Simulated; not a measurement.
# Rb4In2As4, a composed functional: a self-consistent calculation at fixed positions

Program: an electronic-structure code (development build), plane waves with its own PAW datasets. The cell is a known structure type with other elements put in, then strained and with its atoms displaced. It was generated, and needn't be a real material.

## Input

Lengths are in Å, energies in eV and positions fractional. Keys for the starting density, mixing and convergence are left out.

```yaml
crystal:
  lattice:
    - [0.103776, -0.199955, 6.931933]
    - [7.064425, -3.796819, 3.677766]
    - [7.056804, 3.977079, -3.46887]
  atoms:
    - { symbol: Rb, position: [0.31474, 0.019182, 0.672437] }
    - { symbol: Rb, position: [0.661072, 0.962596, 0.327442] }
    - { symbol: Rb, position: [0.136967, 0.676034, 0.049223] }
    - { symbol: Rb, position: [0.778363, 0.329725, 0.952513] }
    - { symbol: In, position: [0.277102, 0.455502, 0.498965] }
    - { symbol: In, position: [0.779793, 0.477791, 0.519733] }
    - { symbol: As, position: [0.282007, 0.813628, 0.415186] }
    - { symbol: As, position: [0.720612, 0.164216, 0.613655] }
    - { symbol: As, position: [0.219713, 0.388257, 0.773201] }
    - { symbol: As, position: [0.871231, 0.567645, 0.236554] }
kpoints:
  mp_grid: { grid: [4, 3, 3], shift: [0.5, 0.0, 0.5] }
magnetization:
  spin_polarized: false
scf:
  occupations: { method: fermi_dirac }
  lower_state_search: "off"
hamiltonian:
  pseudopotentials: { kind: paw }
  xc: { exchange: { slater: 0.39, rpbe: 0.61 }, correlation: lda }
basis:
  ecutwfc: 420
```

## Result

- Free energy: -43604.9084 eV per cell, -4360.4908 eV per atom (its zero depends on the PAW datasets)
- Energy extrapolated to zero smearing: -43604.7412 eV per cell
- Valence electrons: 122
- k-points at the start of the run: 18
- Spin: not polarised

Electrons near each atom are the smooth valence density's integral over a sphere (radii in Å: Rb 1.40, In 1.40, As 1.40). The spheres may overlap, only waves up to 11 Å⁻¹ are summed, and the values aren't ionic charges.

| Atom | Electrons |
|---|---|
| Rb 1 | 7.48 |
| Rb 2 | 7.46 |
| Rb 3 | 7.47 |
| Rb 4 | 7.47 |
| In 5 | 11.80 |
| In 6 | 11.48 |
| As 7 | 13.87 |
| As 8 | 14.03 |
| As 9 | 14.10 |
| As 10 | 14.17 |

Long-wave Fourier components of the smooth valence density, as its integral over the cell times exp(-iG·r), in electrons:

| h k l | d, Å | Re | Im |
|---|---|---|---|
| 0 1 1 | 7.056 | 31.7 | 4.42 |
| 0 0 1 | 6.741 | -34.8 | 3.18 |
| 0 1 0 | 6.593 | -25.1 | -6.09 |
| 1 1 0 | 6.291 | -3.92 | 5.66 |
| 1 0 -1 | 6.140 | 0.43 | 9.19 |
| 1 1 -1 | 5.259 | 2.36 | -1.96 |
| 1 0 0 | 4.965 | 5.95 | -2.29 |
| 1 2 0 | 4.227 | 29.3 | -0.93 |
| 1 0 -2 | 4.207 | -20.3 | 3.19 |
| 1 1 1 | 4.139 | -15.5 | 6.99 |
| 0 1 2 | 4.043 | -18.6 | 1.42 |
| 1 -1 -1 | 3.987 | 23.9 | -11.3 |
| 1 2 1 | 3.948 | -12.7 | -1.48 |
| 0 2 1 | 3.947 | -23.8 | -9.91 |

This state isn't known to be the ground state.
